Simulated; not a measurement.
# MoSr2O6Co, RPBE with spin-orbit coupling: a self-consistent calculation at fixed positions

Program: an electronic-structure code (development build), plane waves with its own PAW datasets. The cell is a known structure type with other elements put in, then strained and with its atoms displaced. It was generated, and needn't be a real material. It carries a charge of -1 e.

## Input

Lengths are in Å, energies in eV and positions fractional. Keys for the starting density, mixing and convergence are left out.

```yaml
crystal:
  lattice:
    - [-0.041328, 4.350177, 4.118678]
    - [3.809203, 0.146611, 3.930739]
    - [3.958205, 4.311241, -0.002391]
  atoms:
    - { symbol: Mo, position: [0.997039, 0.981358, 0.013459] }
    - { symbol: Sr, position: [0.260371, 0.256716, 0.259622] }
    - { symbol: Sr, position: [0.749752, 0.7553, 0.745483] }
    - { symbol: O, position: [0.742254, 0.241215, 0.255627] }
    - { symbol: O, position: [0.243772, 0.748028, 0.258175] }
    - { symbol: O, position: [0.247719, 0.754494, 0.741027] }
    - { symbol: O, position: [0.756597, 0.237795, 0.755673] }
    - { symbol: O, position: [0.2447, 0.257792, 0.758728] }
    - { symbol: O, position: [0.733368, 0.768464, 0.247976] }
    - { symbol: Co, position: [0.503025, 0.479448, 0.505142] }
kpoints:
  mp_grid: { grid: [4, 4, 4], shift: [0.0, 0.0, 0.0] }
magnetization:
  noncollinear: true
  spin_orbit: true
scf:
  occupations: { method: methfessel_paxton, width: 0.0107 }
hamiltonian:
  pseudopotentials: { kind: paw_fr }
  xc: rpbe
total_charge: -1
basis:
  ecutwfc: 420
```

## Result

- Free energy: -20608.1747 eV per cell, -2060.8175 eV per atom (its zero depends on the PAW datasets)
- Energy extrapolated to zero smearing: -20608.1747 eV per cell
- Valence electrons: 88
- k-points at the start of the run: 36
- Spin: spinor wavefunctions, with every site's spin moment under 0.01 μB

Electrons near each atom are the smooth valence density's integral over a sphere (radii in Å: Mo 1.40, Sr 1.40, O 0.95, Co 1.39). The spheres may overlap, only waves up to 11 Å⁻¹ are summed, and the values aren't ionic charges.

| Atom | Electrons |
|---|---|
| Mo 1 | 13.22 |
| Sr 2 | 8.03 |
| Sr 3 | 8.04 |
| O 4 | 5.74 |
| O 5 | 5.66 |
| O 6 | 5.71 |
| O 7 | 5.66 |
| O 8 | 5.68 |
| O 9 | 5.71 |
| Co 10 | 17.09 |

Long-wave Fourier components of the smooth valence density, as the integral over the cell of the density times exp(-iG·r), in electrons:

| h k l | d, Å | Re | Im |
|---|---|---|---|
| 1 0 0 | 4.785 | -4.78 | 0.44 |
| 0 0 1 | 4.731 | -5.06 | -0.37 |
| 1 1 1 | 4.708 | -3.29 | -0.71 |
| 0 1 0 | 4.496 | -3.15 | -0.74 |
| 1 0 1 | 4.253 | 21.9 | 0.66 |
| 1 1 0 | 4.019 | 21.7 | 4.79 |
| 0 1 1 | 3.900 | 21.7 | 1.01 |
| 2 1 1 | 2.990 | 20.0 | 0.66 |
| 1 1 2 | 2.915 | 19.6 | -1.28 |
| 1 0 -1 | 2.870 | 19.5 | 0.16 |
| 0 1 -1 | 2.857 | 19.0 | 3.03 |
| 1 -1 0 | 2.835 | 18.9 | -0.92 |
| 1 2 1 | 2.733 | 18.2 | 3.40 |
| 2 1 2 | 2.571 | -7.54 | -0.27 |

A later search on this cell and these settings reached a state 70 meV per atom lower, so the state above isn't the ground state.
